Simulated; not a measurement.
# O8Tb2Bi4I2, PBEsol: a self-consistent calculation at fixed positions

Program: an electronic-structure code (development build), plane waves with its own PAW datasets. The cell is a slab in vacuum. It was generated, and needn't be a real material.

## Input

Lengths are in Å, energies in eV and positions fractional. Keys for the starting density, mixing and convergence are left out.

```yaml
crystal:
  lattice:
    - [9.461878, 0.0, 0.0]
    - [-0.135951, -5.727077, 0.0]
    - [0.0, 0.0, 21.13601092]
  atoms:
    - { symbol: O, position: [0.83031, 0.879154, 0.40391189] }
    - { symbol: O, position: [0.855421, 0.393178, 0.52943027] }
    - { symbol: O, position: [0.850565, 0.357875, 0.40751177] }
    - { symbol: O, position: [0.866485, 0.869548, 0.53283975] }
    - { symbol: O, position: [0.146743, 0.862202, 0.41364198] }
    - { symbol: O, position: [0.146892, 0.344725, 0.53534314] }
    - { symbol: O, position: [0.130077, 0.359721, 0.40215725] }
    - { symbol: O, position: [0.157057, 0.861564, 0.52925028] }
    - { symbol: Tb, position: [0.999732, 0.639242, 0.47467531] }
    - { symbol: Tb, position: [0.014565, 0.096202, 0.59427777] }
    - { symbol: Bi, position: [0.762608, 0.131618, 0.47156643] }
    - { symbol: Bi, position: [0.761101, 0.607108, 0.59784275] }
    - { symbol: Bi, position: [0.255702, 0.100383, 0.46742473] }
    - { symbol: Bi, position: [0.260126, 0.658399, 0.597244] }
    - { symbol: I, position: [0.49102, 0.627109, 0.47617832] }
    - { symbol: I, position: [0.527574, 0.122537, 0.58764676] }
kpoints:
  mp_grid: { grid: [2, 3, 1], shift: [0.0, 0.5, 0.0] }
magnetization:
  spin_polarized: false
scf:
  occupations: { method: fermi_dirac }
  lower_state_search: "off"
hamiltonian:
  pseudopotentials: { kind: paw }
  xc: pbesol
efield:
  axis: 3
  dipole_correction: true
basis:
  ecutwfc: 420
```

## Result

- Free energy: -87976.9825 eV per cell, -5498.5614 eV per atom (its zero depends on the PAW datasets)
- Energy extrapolated to zero smearing: -87976.0651 eV per cell
- Valence electrons: 180
- k-points at the start of the run: 4
- Spin: not polarised

Electrons near each atom are the smooth valence density's integral over a sphere (radii in Å: O 0.95, Tb 1.40, Bi 1.40, I 1.40). The spheres may overlap, only waves up to 11 Å⁻¹ are summed, and the values aren't ionic charges.

| Atom | Electrons |
|---|---|
| O 1 | 5.37 |
| O 2 | 5.71 |
| O 3 | 5.43 |
| O 4 | 5.68 |
| O 5 | 5.52 |
| O 6 | 5.59 |
| O 7 | 5.29 |
| O 8 | 5.75 |
| Tb 9 | 16.93 |
| Tb 10 | 16.94 |
| Bi 11 | 13.02 |
| Bi 12 | 12.76 |
| Bi 13 | 12.92 |
| Bi 14 | 12.72 |
| I 15 | 15.01 |
| I 16 | 15.05 |

Long-wave Fourier components of the smooth valence density, as its integral over the cell times exp(-iG·r), in electrons:

| h k l | d, Å | Re | Im |
|---|---|---|---|
| 0 0 1 | 21.136 | -161 | 16.4 |
| 0 0 2 | 10.568 | 113 | -23.9 |
| 1 0 0 | 9.459 | 32.6 | 0.60 |
| 1 0 1 | 8.634 | -29.2 | -4.21 |
| 1 0 -1 | 8.634 | -28.7 | 3.64 |
| 1 0 2 | 7.048 | 20.2 | 5.54 |
| 1 0 -2 | 7.048 | 19.2 | -6.49 |
| 0 0 3 | 7.045 | -53.4 | 19.0 |
| 0 1 0 | 5.727 | 5.45 | 5.04 |
| 1 0 3 | 5.650 | -9.04 | -3.91 |
| 1 0 -3 | 5.650 | -7.34 | 6.39 |
| 0 1 1 | 5.528 | -4.29 | -2.02 |
| 0 1 -1 | 5.528 | -4.68 | -7.96 |
| 0 0 4 | 5.284 | 3.41 | -4.31 |

This state isn't known to be the ground state.
